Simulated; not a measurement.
# O4Gd2Na2, r2SCAN: a self-consistent calculation at fixed positions

Program: an electronic-structure code (development build), plane waves with its own PAW datasets. The cell is a slab in vacuum. It was generated, and needn't be a real material.

## Input

Lengths are in Å, energies in eV and positions fractional. Keys for the starting density, mixing and convergence are left out.

```yaml
crystal:
  lattice:
    - [4.646738, 0.0, 0.0]
    - [2.118849, 5.729467, 0.0]
    - [0.0, 0.0, 20.59287032]
  atoms:
    - { symbol: O, position: [0.898187, 0.152105, 0.57477756], spin: 0.0 }
    - { symbol: O, position: [0.991945, 0.901329, 0.41276422], spin: 0.0 }
    - { symbol: O, position: [0.575454, 0.805981, 0.54975666], spin: 0.0 }
    - { symbol: O, position: [0.372446, 0.376741, 0.47919129], spin: 0.0 }
    - { symbol: Gd, position: [0.079899, 0.808366, 0.53140284], spin: 7.0 }
    - { symbol: Gd, position: [0.429112, 0.168724, 0.58723578], spin: 7.0 }
    - { symbol: Na, position: [0.502446, 0.98588, 0.41616895], spin: 0.0 }
    - { symbol: Na, position: [0.818244, 0.331074, 0.47267665], spin: 0.0 }
kpoints:
  mp_grid: { grid: [4, 3, 1], shift: [0.5, 0.0, 0.0] }
magnetization:
  spin_polarized: true
scf:
  occupations: { method: fermi_dirac, width: 0.017 }
hamiltonian:
  pseudopotentials: { kind: paw }
  xc: r2scan
efield:
  axis: 3
  dipole_correction: true
basis:
  ecutwfc: 500
```

## Result

- Free energy: -23949.7226 eV per cell, -2993.7153 eV per atom (its zero depends on the PAW datasets)
- Energy extrapolated to zero smearing: -23949.7205 eV per cell
- Valence electrons: 78
- k-points at the start of the run: 6
- Spin: collinear
- Total spin moment of the cell: about 14.0 μB

Electrons near each atom are the smooth valence density's integral over a sphere (radii in Å: O 0.95, Gd 1.40, Na 1.40). The spheres may overlap, only waves up to 11 Å⁻¹ are summed, and the values aren't ionic charges. The spin moments are the program's own, from other spheres that don't overlap.

| Atom | Electrons | Spin moment, μB |
|---|---|---|
| O 1 | 5.73 | -0.03 |
| O 2 | 5.47 | -0.30 |
| O 3 | 5.66 | -0.05 |
| O 4 | 5.54 | -0.10 |
| Gd 5 | 15.74 | 6.83 |
| Gd 6 | 15.77 | 6.83 |
| Na 7 | 8.33 | 0.00 |
| Na 8 | 8.54 | 0.00 |

Long-wave Fourier components of the smooth valence density, as the integral over the cell of the density times exp(-iG·r), in electrons:

| h k l | d, Å | Re | Im |
|---|---|---|---|
| 0 0 1 | 20.593 | -71.1 | 7.21 |
| 0 0 2 | 10.296 | 52.6 | -12.3 |
| 0 0 3 | 6.864 | -28.5 | 14.4 |
| 0 1 0 | 5.729 | 22.5 | -5.28 |
| 0 1 1 | 5.520 | -14.2 | 5.56 |
| 0 1 -1 | 5.520 | -23.9 | 2.25 |
| 0 0 4 | 5.148 | 5.57 | -13.4 |
| 0 1 2 | 5.006 | 3.06 | -3.74 |
| 0 1 -2 | 5.006 | 16.5 | 2.99 |
| 0 1 3 | 4.399 | 6.23 | 1.35 |
| 0 1 -3 | 4.399 | -1.97 | -8.99 |
| 1 0 0 | 4.358 | -3.41 | -2.99 |
| 1 0 1 | 4.264 | 4.67 | 0.00 |
| 1 0 -1 | 4.264 | -0.69 | 5.17 |

This state isn't known to be the ground state.
